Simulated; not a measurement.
# PdO, PBE: a self-consistent calculation at fixed positions

Program: an electronic-structure code (development build), plane waves with its own PAW datasets. The cell is a known structure type with other elements put in, at an estimated volume. It was generated, and needn't be a real material.

## Input

Lengths are in Å, energies in eV and positions fractional. Keys for the starting density, mixing and convergence are left out.

```yaml
crystal:
  lattice:
    - [0.0, 2.197799, 2.197799]
    - [2.197799, 0.0, 2.197799]
    - [2.197799, 2.197799, 0.0]
  atoms:
    - { symbol: Pd, position: [0.0, 0.0, 0.0] }
    - { symbol: O, position: [0.5, 0.5, 0.5] }
kpoints:
  mp_grid: { grid: [7, 7, 7], shift: [0.0, 0.0, 0.0] }
magnetization:
  spin_polarized: false
scf:
  occupations: { method: fermi_dirac, width: 0.095 }
  lower_state_search: "off"
hamiltonian:
  pseudopotentials: { kind: paw }
  xc: pbe
basis:
  ecutwfc: 420
```

## Result

- Free energy: -7537.6530 eV per cell, -3768.8265 eV per atom (its zero depends on the PAW datasets)
- Energy extrapolated to zero smearing: -7537.6327 eV per cell
- Valence electrons: 24
- k-points at the start of the run: 20
- Spin: not polarised

Electrons near each atom are the smooth valence density's integral over a sphere (radii in Å: Pd 1.40, O 0.95). The spheres may overlap, only waves up to 11 Å⁻¹ are summed, and the values aren't ionic charges.

| Atom | Electrons |
|---|---|
| Pd 1 | 17.33 |
| O 2 | 5.60 |

Long-wave Fourier components of the smooth valence density, as the integral over the cell of the density times exp(-iG·r), in electrons:

| h k l | d, Å | Re | Im |
|---|---|---|---|
| 0 0 1 | 2.538 | 6.15 | 0.00 |
| 0 1 0 | 2.538 | 6.15 | 0.00 |
| 1 0 0 | 2.538 | 6.15 | 0.00 |
| 1 1 1 | 2.538 | 6.15 | 0.00 |
| 0 1 1 | 2.198 | 11.8 | 0.00 |
| 1 0 1 | 2.198 | 11.8 | 0.00 |
| 1 1 0 | 2.198 | 11.8 | 0.00 |
| 0 1 -1 | 1.554 | 6.57 | 0.00 |
| 1 0 -1 | 1.554 | 6.57 | 0.00 |
| 1 1 2 | 1.554 | 6.57 | 0.00 |
| 1 2 1 | 1.554 | 6.57 | 0.00 |
| 1 -1 0 | 1.554 | 6.57 | 0.00 |
| 2 1 1 | 1.554 | 6.57 | 0.00 |
| 0 1 2 | 1.325 | 1.64 | 0.00 |

This state isn't known to be the ground state.
